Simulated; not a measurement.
# Rh2Zr4, r2SCAN: a self-consistent calculation at fixed positions

Program: an electronic-structure code (development build), plane waves with its own PAW datasets. The cell matches entry 1524522 of the Crystallography Open Database, at 1.010 times its volume per atom.

## Input

Lengths are in Å, energies in eV and positions fractional. Keys for the starting density, mixing and convergence are left out.

```yaml
crystal:
  lattice:
    - [-3.25900248, 3.25900248, 2.81199336]
    - [3.25900248, -3.25900248, 2.81199336]
    - [3.25900248, 3.25900248, -2.81199336]
  atoms:
    - { symbol: Rh, position: [0.25, 0.25, 0.0] }
    - { symbol: Rh, position: [0.75, 0.75, 0.0] }
    - { symbol: Zr, position: [0.6667, 0.1667, 0.8334] }
    - { symbol: Zr, position: [0.1667, 0.3333, 0.5] }
    - { symbol: Zr, position: [0.3333, 0.8333, 0.1666] }
    - { symbol: Zr, position: [0.8333, 0.6667, 0.5] }
kpoints:
  mp_grid: { grid: [4, 4, 4], shift: [0.0, 0.0, 0.0] }
magnetization:
  spin_polarized: false
scf:
  occupations: { method: fermi_dirac }
  lower_state_search: "off"
hamiltonian:
  pseudopotentials: { kind: paw }
  xc: r2scan
basis:
  ecutwfc: 500
```

## Result

- Free energy: -29614.3404 eV per cell, -4935.7234 eV per atom (its zero depends on the PAW datasets)
- Energy extrapolated to zero smearing: -29614.2233 eV per cell
- Valence electrons: 82
- k-points at the start of the run: 13
- Spin: not polarised

Electrons near each atom are the smooth valence density's integral over a sphere (radii in Å: Rh 1.40, Zr 1.40). The spheres may overlap, only waves up to 11 Å⁻¹ are summed, and the values aren't ionic charges.

| Atom | Electrons |
|---|---|
| Rh 1 | 16.53 |
| Rh 2 | 16.53 |
| Zr 3 | 10.02 |
| Zr 4 | 10.02 |
| Zr 5 | 10.02 |
| Zr 6 | 10.02 |

Long-wave Fourier components of the smooth valence density, as its integral over the cell times exp(-iG·r), in electrons:

| h k l | d, Å | Re | Im |
|---|---|---|---|
| 0 0 1 | 4.609 | 19.1 | 0.00 |
| 1 -1 0 | 4.609 | 19.1 | 0.00 |
| 1 -1 1 | 3.259 | 10.0 | 0.00 |
| 1 -1 -1 | 3.259 | 10.0 | 0.00 |
| 1 1 -1 | 2.812 | 1.35 | 0.00 |
| 0 1 -2 | 2.588 | -14.5 | 0.00 |
| 1 0 1 | 2.588 | -14.5 | 0.00 |
| 1 0 -2 | 2.588 | 14.5 | 0.00 |
| 2 -1 0 | 2.588 | 14.5 | 0.00 |
| 0 1 1 | 2.588 | 14.5 | 0.00 |
| 1 -2 0 | 2.588 | -14.5 | 0.00 |
| 1 -2 1 | 2.588 | 14.5 | 0.00 |
| 2 -1 -1 | 2.588 | -14.5 | 0.00 |
| 0 2 -1 | 2.401 | -21.3 | 0.00 |

This state isn't known to be the ground state.
